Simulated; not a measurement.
# Ir3LuB2, a composed functional: a self-consistent calculation at fixed positions

Program: an electronic-structure code (development build), plane waves with its own PAW datasets. The cell is a known structure type with other elements put in, at an estimated volume. It was generated, and needn't be a real material.

## Input

Lengths are in Å, energies in eV and positions fractional. Keys for the starting density, mixing and convergence are left out.

```yaml
crystal:
  lattice:
    - [2.748655, 4.760808, 0.0]
    - [-2.748655, 4.760808, 0.0]
    - [0.0, 0.0, 3.048334]
  atoms:
    - { symbol: Ir, position: [0.5, 0.5, 0.5] }
    - { symbol: Ir, position: [0.5, 0.0, 0.5] }
    - { symbol: Ir, position: [0.0, 0.5, 0.5] }
    - { symbol: Lu, position: [0.0, 0.0, 0.0] }
    - { symbol: B, position: [0.3333, 0.3334, 0.0] }
    - { symbol: B, position: [0.6666, 0.6667, 0.0] }
kpoints:
  mp_grid: { grid: [4, 4, 6], shift: [0.0, 0.0, 0.5] }
magnetization:
  spin_polarized: false
scf:
  occupations: { method: fermi_dirac, width: 0.0145 }
  lower_state_search: "off"
hamiltonian:
  pseudopotentials: { kind: paw }
  xc: { exchange: b88, correlation: lyp }
basis:
  ecutwfc: 420
```

## Result

- Free energy: -50954.2331 eV per cell, -8492.3722 eV per atom (its zero depends on the PAW datasets)
- Energy extrapolated to zero smearing: -50954.2323 eV per cell
- Valence electrons: 82
- k-points at the start of the run: 21
- Spin: not polarised

Electrons near each atom are the smooth valence density's integral over a sphere (radii in Å: Ir 1.40, Lu 1.40, B 1.15). The spheres may overlap, only waves up to 11 Å⁻¹ are summed, and the values aren't ionic charges.

| Atom | Electrons |
|---|---|
| Ir 1 | 16.38 |
| Ir 2 | 16.38 |
| Ir 3 | 16.38 |
| Lu 4 | 22.91 |
| B 5 | 3.25 |
| B 6 | 3.25 |

Long-wave Fourier components of the smooth valence density, as the integral over the cell of the density times exp(-iG·r), in electrons:

| h k l | d, Å | Re | Im |
|---|---|---|---|
| 0 1 0 | 4.761 | 5.25 | 0.00 |
| 1 0 0 | 4.761 | 5.25 | 0.00 |
| 1 1 0 | 4.761 | 5.25 | 0.00 |
| 0 0 1 | 3.048 | -10.2 | 0.00 |
| 1 -1 0 | 2.749 | 9.36 | 0.00 |
| 1 2 0 | 2.749 | 9.36 | 0.00 |
| 2 1 0 | 2.749 | 9.36 | 0.00 |
| 0 1 1 | 2.567 | 22.8 | 0.00 |
| 0 1 -1 | 2.567 | 22.8 | 0.00 |
| 1 0 1 | 2.567 | 22.8 | 0.00 |
| 1 0 -1 | 2.567 | 22.8 | 0.00 |
| 1 1 1 | 2.567 | 22.8 | 0.00 |
| 1 1 -1 | 2.567 | 22.8 | 0.00 |
| 0 2 0 | 2.380 | 36.3 | 0.00 |

This state isn't known to be the ground state.
